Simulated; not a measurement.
# Au3Sn, a composed functional: a self-consistent calculation at fixed positions

Program: an electronic-structure code (development build), plane waves with its own PAW datasets. The cell is a known structure type with other elements put in, at an estimated volume. It was generated, and needn't be a real material.

## Input

Lengths are in Å, energies in eV and positions fractional. Keys for the starting density, mixing and convergence are left out.

```yaml
crystal:
  lattice:
    - [4.275566, 0.0, 0.0]
    - [0.0, 4.275566, 0.0]
    - [0.0, 0.0, 3.907888]
  atoms:
    - { symbol: Au, position: [0.0, 0.5, 0.5] }
    - { symbol: Au, position: [0.5, 0.0, 0.5] }
    - { symbol: Sn, position: [0.0, 0.0, 0.0] }
    - { symbol: Au, position: [0.5, 0.5, 0.0] }
kpoints:
  mp_grid: { grid: [3, 3, 3], shift: [0, 0, 0] }
magnetization:
  spin_polarized: false
scf:
  occupations: { method: fermi_dirac }
hamiltonian:
  pseudopotentials: { kind: paw }
  xc: { exchange: pbe, correlation: pbe, exx: { coeff: 0.174 } }
basis:
  ecutwfc: 420
```

## Result

The hybrid ran on the mesh above. Its free energy and density were then corrected to a 4×4×5 mesh, by adding the change that a PBE run showed between the two meshes.

- Free energy: -45474.3861 eV per cell, -11368.5965 eV per atom (its zero depends on the PAW datasets)
- Valence electrons: 71
- k-points at the start of the run: 6
- Spin: not polarised

Electrons near each atom are the smooth valence density's integral over a sphere (radii in Å: Au 1.40, Sn 1.40). The spheres may overlap, only waves up to 11 Å⁻¹ are summed, and the values aren't ionic charges.

| Atom | Electrons |
|---|---|
| Au 1 | 17.93 |
| Au 2 | 17.93 |
| Sn 3 | 12.26 |
| Au 4 | 17.90 |

Long-wave Fourier components of the smooth valence density, as its integral over the cell times exp(-iG·r), in electrons:

| h k l | d, Å | Re | Im |
|---|---|---|---|
| 0 1 0 | 4.276 | -4.48 | 0.00 |
| 1 0 0 | 4.276 | -4.48 | 0.00 |
| 0 0 1 | 3.908 | -4.32 | 0.00 |
| 1 1 0 | 3.023 | -3.64 | 0.00 |
| 1 -1 0 | 3.023 | -3.64 | 0.00 |
| 0 1 1 | 2.885 | -3.47 | 0.00 |
| 0 1 -1 | 2.885 | -3.47 | 0.00 |
| 1 0 1 | 2.885 | -3.47 | 0.00 |
| 1 0 -1 | 2.885 | -3.47 | 0.00 |
| 1 1 1 | 2.391 | 34.0 | 0.00 |
| 1 1 -1 | 2.391 | 34.0 | 0.00 |
| 1 -1 1 | 2.391 | 34.0 | 0.00 |
| 1 -1 -1 | 2.391 | 34.0 | 0.00 |
| 0 2 0 | 2.138 | 29.3 | 0.00 |

This state isn't known to be the ground state.
